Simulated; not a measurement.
# O6Cl2Co2Sr4, LDA: a self-consistent calculation at fixed positions

Program: an electronic-structure code (development build), plane waves with its own PAW datasets. The cell is strained, with displaced atoms. It was generated, and needn't be a real material.

## Input

Lengths are in Å, energies in eV and positions fractional. Keys for the starting density, mixing and convergence are left out.

```yaml
crystal:
  lattice:
    - [3.913788, -0.00013, -0.003825]
    - [-0.00013, 3.916833, -0.001337]
    - [-0.014003, -0.004895, 14.333854]
  atoms:
    - { symbol: O, position: [0.269051, 0.765591, 0.223772] }
    - { symbol: O, position: [0.732338, 0.261573, 0.221333] }
    - { symbol: O, position: [0.731158, 0.246132, 0.77058] }
    - { symbol: O, position: [0.256594, 0.769475, 0.76915] }
    - { symbol: Cl, position: [0.230069, 0.256649, 0.417878] }
    - { symbol: Cl, position: [0.740987, 0.737797, 0.571384] }
    - { symbol: Co, position: [0.254128, 0.266992, 0.20893] }
    - { symbol: Co, position: [0.742753, 0.767689, 0.793321] }
    - { symbol: Sr, position: [0.714366, 0.740339, 0.091084] }
    - { symbol: Sr, position: [0.224778, 0.206987, 0.885249] }
    - { symbol: O, position: [0.243239, 0.247383, 0.069825] }
    - { symbol: O, position: [0.764917, 0.776106, 0.920841] }
    - { symbol: Sr, position: [0.744214, 0.737545, 0.334904] }
    - { symbol: Sr, position: [0.285095, 0.254152, 0.657193] }
kpoints:
  mp_grid: { grid: [5, 5, 2], shift: [0.0, 0.5, 0.0] }
magnetization:
  spin_polarized: false
scf:
  occupations: { method: fermi_dirac }
  lower_state_search: "off"
hamiltonian:
  pseudopotentials: { kind: paw }
  xc: lda
basis:
  ecutwfc: 420
```

## Result

- Free energy: -29337.0369 eV per cell, -2095.5026 eV per atom (its zero depends on the PAW datasets)
- Energy extrapolated to zero smearing: -29336.9033 eV per cell
- Valence electrons: 124
- k-points at the start of the run: 26
- Spin: not polarised

Electrons near each atom are the smooth valence density's integral over a sphere (radii in Å: O 0.95, Cl 1.28, Co 1.39, Sr 1.40). The spheres may overlap, only waves up to 11 Å⁻¹ are summed, and the values aren't ionic charges.

| Atom | Electrons |
|---|---|
| O 1 | 5.62 |
| O 2 | 5.63 |
| O 3 | 5.65 |
| O 4 | 5.65 |
| Cl 5 | 6.21 |
| Cl 6 | 6.21 |
| Co 7 | 17.16 |
| Co 8 | 17.41 |
| Sr 9 | 8.08 |
| Sr 10 | 8.16 |
| O 11 | 5.51 |
| O 12 | 5.59 |
| Sr 13 | 8.13 |
| Sr 14 | 8.13 |

Long-wave Fourier components of the smooth valence density, as its integral over the cell times exp(-iG·r), in electrons:

| h k l | d, Å | Re | Im |
|---|---|---|---|
| 0 0 1 | 14.334 | 16.0 | 0.80 |
| 0 0 2 | 7.167 | -38.3 | 0.53 |
| 0 0 3 | 4.778 | -21.0 | -0.31 |
| 0 1 0 | 3.917 | 1.94 | 0.06 |
| 1 0 0 | 3.914 | -3.90 | 0.04 |
| 0 1 -1 | 3.779 | 20.8 | -4.67 |
| 0 1 1 | 3.778 | -15.5 | 5.95 |
| 1 0 -1 | 3.777 | 18.6 | 0.35 |
| 1 0 1 | 3.774 | -18.1 | 0.88 |
| 0 0 4 | 3.583 | 7.51 | -3.12 |
| 0 1 -2 | 3.438 | 13.5 | -2.62 |
| 1 0 -2 | 3.438 | 17.1 | -2.51 |
| 0 1 2 | 3.436 | -14.2 | 5.03 |
| 1 0 2 | 3.432 | -10.5 | 5.03 |

This state isn't known to be the ground state.
